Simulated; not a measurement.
# Cu2Al4O8, a composed functional: a self-consistent calculation at fixed positions

Program: an electronic-structure code (development build), plane waves with its own PAW datasets. The cell is a known structure type with other elements put in, at an estimated volume. It was generated, and needn't be a real material.

## Input

Lengths are in Å, energies in eV and positions fractional. Keys for the starting density, mixing and convergence are left out.

```yaml
crystal:
  lattice:
    - [0.0, 3.998359, 3.998359]
    - [3.998359, 0.0, 3.998359]
    - [3.998359, 3.998359, 0.0]
  atoms:
    - { symbol: Cu, position: [0.0, 0.0, 0.0] }
    - { symbol: Cu, position: [0.25, 0.25, 0.25] }
    - { symbol: Al, position: [0.625, 0.625, 0.625] }
    - { symbol: Al, position: [0.125, 0.625, 0.625] }
    - { symbol: Al, position: [0.625, 0.625, 0.125] }
    - { symbol: Al, position: [0.625, 0.125, 0.625] }
    - { symbol: O, position: [0.375, 0.375, 0.375] }
    - { symbol: O, position: [0.375, 0.875, 0.875] }
    - { symbol: O, position: [0.375, 0.375, 0.875] }
    - { symbol: O, position: [0.875, 0.375, 0.875] }
    - { symbol: O, position: [0.875, 0.375, 0.375] }
    - { symbol: O, position: [0.875, 0.875, 0.875] }
    - { symbol: O, position: [0.375, 0.875, 0.375] }
    - { symbol: O, position: [0.875, 0.875, 0.375] }
kpoints:
  mp_grid: { grid: [4, 4, 4], shift: [0.0, 0.0, 0.0] }
magnetization:
  spin_polarized: false
scf:
  occupations: { method: gaussian, width: 0.1379 }
  lower_state_search: "off"
hamiltonian:
  pseudopotentials: { kind: paw }
  xc: { exchange: b88, correlation: pbe }
basis:
  ecutwfc: 420
```

## Result

- Free energy: -19982.4173 eV per cell, -1427.3155 eV per atom (its zero depends on the PAW datasets)
- Energy extrapolated to zero smearing: -19982.3792 eV per cell
- Valence electrons: 98
- k-points at the start of the run: 8
- Spin: not polarised

Electrons near each atom are the smooth valence density's integral over a sphere (radii in Å: Cu 1.40, Al 1.40, O 0.95). The spheres may overlap, only waves up to 11 Å⁻¹ are summed, and the values aren't ionic charges.

| Atom | Electrons |
|---|---|
| Cu 1 | 20.95 |
| Cu 2 | 20.95 |
| Al 3 | 3.14 |
| Al 4 | 3.14 |
| Al 5 | 3.14 |
| Al 6 | 3.14 |
| O 7 | 5.86 |
| O 8 | 5.86 |
| O 9 | 5.86 |
| O 10 | 5.86 |
| O 11 | 5.86 |
| O 12 | 5.86 |
| O 13 | 5.86 |
| O 14 | 5.86 |

Long-wave Fourier components of the smooth valence density, as its integral over the cell times exp(-iG·r), in electrons:

| h k l | d, Å | Re | Im |
|---|---|---|---|
| 0 0 1 | 4.617 | 14.7 | -14.7 |
| 0 1 0 | 4.617 | 14.7 | -14.7 |
| 1 0 0 | 4.617 | 14.7 | -14.7 |
| 1 1 1 | 4.617 | 14.7 | 14.7 |
| 0 1 -1 | 2.827 | 28.1 | 0.00 |
| 1 0 -1 | 2.827 | 28.1 | 0.00 |
| 1 1 2 | 2.827 | 28.1 | 0.00 |
| 1 2 1 | 2.827 | 28.1 | 0.00 |
| 1 -1 0 | 2.827 | 28.1 | 0.00 |
| 2 1 1 | 2.827 | 28.1 | 0.00 |
| 0 1 2 | 2.411 | 13.0 | 13.0 |
| 0 2 1 | 2.411 | 13.0 | 13.0 |
| 1 0 2 | 2.411 | 13.0 | 13.0 |
| 1 1 -1 | 2.411 | 13.0 | -13.0 |

This state isn't known to be the ground state.
